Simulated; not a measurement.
# P2Te2Sr2, r2SCAN: a self-consistent calculation at fixed positions

Program: an electronic-structure code (development build), plane waves with its own PAW datasets. The cell is a known structure type with other elements put in, then strained and with its atoms displaced. It was generated, and needn't be a real material.

## Input

Lengths are in Å, energies in eV and positions fractional. Keys for the starting density, mixing and convergence are left out.

```yaml
crystal:
  lattice:
    - [0.015405, 4.362206, -0.067563]
    - [4.22088, 0.015405, 0.051213]
    - [2.011806, 2.329088, -8.788415]
  atoms:
    - { symbol: P, position: [0.524429, 0.979024, 0.015411] }
    - { symbol: P, position: [0.012056, 0.523436, 0.996842] }
    - { symbol: Te, position: [0.3191, 0.207053, 0.421385] }
    - { symbol: Te, position: [0.663099, 0.682857, 0.563922] }
    - { symbol: Sr, position: [0.155726, 0.124479, 0.72948] }
    - { symbol: Sr, position: [0.890544, 0.85808, 0.24122] }
kpoints:
  mp_grid: { grid: [4, 4, 2], shift: [0.0, 0.0, 0.0] }
magnetization:
  spin_polarized: false
scf:
  occupations: { method: methfessel_paxton, width: 0.0832 }
  lower_state_search: "off"
hamiltonian:
  pseudopotentials: { kind: paw }
  xc: r2scan
basis:
  ecutwfc: 500
```

## Result

- Free energy: -22620.0464 eV per cell, -3770.0077 eV per atom (its zero depends on the PAW datasets)
- Energy extrapolated to zero smearing: -22620.0458 eV per cell
- Valence electrons: 62
- k-points at the start of the run: 20
- Spin: not polarised

Electrons near each atom are the smooth valence density's integral over a sphere (radii in Å: P 1.39, Te 1.40, Sr 1.40). The spheres may overlap, only waves up to 11 Å⁻¹ are summed, and the values aren't ionic charges.

| Atom | Electrons |
|---|---|
| P 1 | 4.11 |
| P 2 | 4.14 |
| Te 3 | 14.25 |
| Te 4 | 14.23 |
| Sr 5 | 8.19 |
| Sr 6 | 8.21 |

Long-wave Fourier components of the smooth valence density, as its integral over the cell times exp(-iG·r), in electrons:

| h k l | d, Å | Re | Im |
|---|---|---|---|
| 0 0 1 | 8.775 | -18.5 | -1.65 |
| 0 0 2 | 4.388 | 8.32 | -1.48 |
| 1 0 1 | 4.263 | 10.4 | 0.19 |
| 1 0 0 | 4.201 | -2.70 | -1.62 |
| 0 1 0 | 4.126 | 6.79 | 0.69 |
| 0 1 1 | 4.080 | 0.99 | -1.46 |
| 1 0 2 | 3.550 | 0.54 | 1.71 |
| 0 1 -1 | 3.463 | 1.72 | 4.42 |
| 1 0 -1 | 3.444 | 8.85 | 2.04 |
| 0 1 2 | 3.383 | 6.26 | 4.68 |
| 1 1 1 | 3.044 | 22.9 | 8.83 |
| 1 -1 0 | 3.021 | 22.4 | -6.49 |
| 0 0 3 | 2.925 | -0.48 | -0.61 |
| 1 -1 1 | 2.891 | -21.4 | 4.96 |

This state isn't known to be the ground state.
